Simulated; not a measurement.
# ReO6MgSr2, a composed functional: a self-consistent calculation at fixed positions

Program: an electronic-structure code (development build), plane waves with its own PAW datasets. The cell is strained, with displaced atoms. It was generated, and needn't be a real material.

## Input

Lengths are in Å, energies in eV and positions fractional. Keys for the starting density, mixing and convergence are left out.

```yaml
crystal:
  lattice:
    - [-0.024165, 5.554055, 0.003361]
    - [5.541742, -0.024165, 0.006845]
    - [2.75392, 2.762555, -3.909756]
  atoms:
    - { symbol: Re, position: [0.000327, 0.986999, 0.005359] }
    - { symbol: O, position: [0.215379, 0.254712, 0.995937] }
    - { symbol: O, position: [0.264736, 0.774978, 0.968379] }
    - { symbol: O, position: [0.739877, 0.741043, 0.010435] }
    - { symbol: O, position: [0.769304, 0.264292, 0.973851] }
    - { symbol: Mg, position: [0.474885, 0.491265, 0.013865] }
    - { symbol: O, position: [0.236506, 0.257123, 0.503895] }
    - { symbol: O, position: [0.732958, 0.754491, 0.501972] }
    - { symbol: Sr, position: [0.728745, 0.212665, 0.525459] }
    - { symbol: Sr, position: [0.249448, 0.745415, 0.507056] }
kpoints:
  mp_grid: { grid: [2, 2, 3], shift: [0, 0, 0] }
magnetization:
  spin_polarized: false
scf:
  occupations: { method: gaussian, width: 0.04 }
hamiltonian:
  pseudopotentials: { kind: paw }
  xc: { preset: r2scan0, exx: 0.098 }
basis:
  ecutwfc: 500
```

## Result

The hybrid ran on the mesh above. Its free energy and density were then corrected to a 4×4×5 mesh, by adding the change that an r2SCAN run showed between the two meshes.

- Free energy: -23336.3974 eV per cell, -2333.6397 eV per atom (its zero depends on the PAW datasets)
- Valence electrons: 81
- k-points at the start of the run: 8
- Spin: not polarised

Electrons near each atom are the smooth valence density's integral over a sphere (radii in Å: Re 1.40, O 0.95, Mg 1.40, Sr 1.40). The spheres may overlap, only waves up to 11 Å⁻¹ are summed, and the values aren't ionic charges.

| Atom | Electrons |
|---|---|
| Re 1 | 14.57 |
| O 2 | 5.83 |
| O 3 | 5.83 |
| O 4 | 5.77 |
| O 5 | 5.75 |
| Mg 6 | 10.26 |
| O 7 | 5.79 |
| O 8 | 5.77 |
| Sr 9 | 8.05 |
| Sr 10 | 8.04 |

Long-wave Fourier components of the smooth valence density, as its integral over the cell times exp(-iG·r), in electrons:

| h k l | d, Å | Re | Im |
|---|---|---|---|
| 1 0 0 | 4.533 | 2.71 | -1.21 |
| 0 1 0 | 4.529 | 3.77 | 0.50 |
| 1 0 1 | 4.527 | 4.56 | -0.66 |
| 0 1 1 | 4.518 | 2.36 | 0.75 |
| 1 -1 0 | 3.940 | 15.9 | 3.26 |
| 0 0 1 | 3.915 | 16.0 | 2.07 |
| 1 1 1 | 3.906 | 16.3 | -1.20 |
| 1 -1 1 | 2.778 | 13.8 | -3.94 |
| 2 0 1 | 2.777 | 14.1 | 1.15 |
| 1 -1 -1 | 2.776 | 13.9 | 2.65 |
| 0 2 1 | 2.771 | 13.7 | 2.17 |
| 1 1 0 | 2.769 | 13.4 | -0.11 |
| 1 1 2 | 2.761 | 13.9 | 0.28 |
| 2 -1 1 | 2.374 | 1.18 | -1.46 |

This state isn't known to be the ground state.
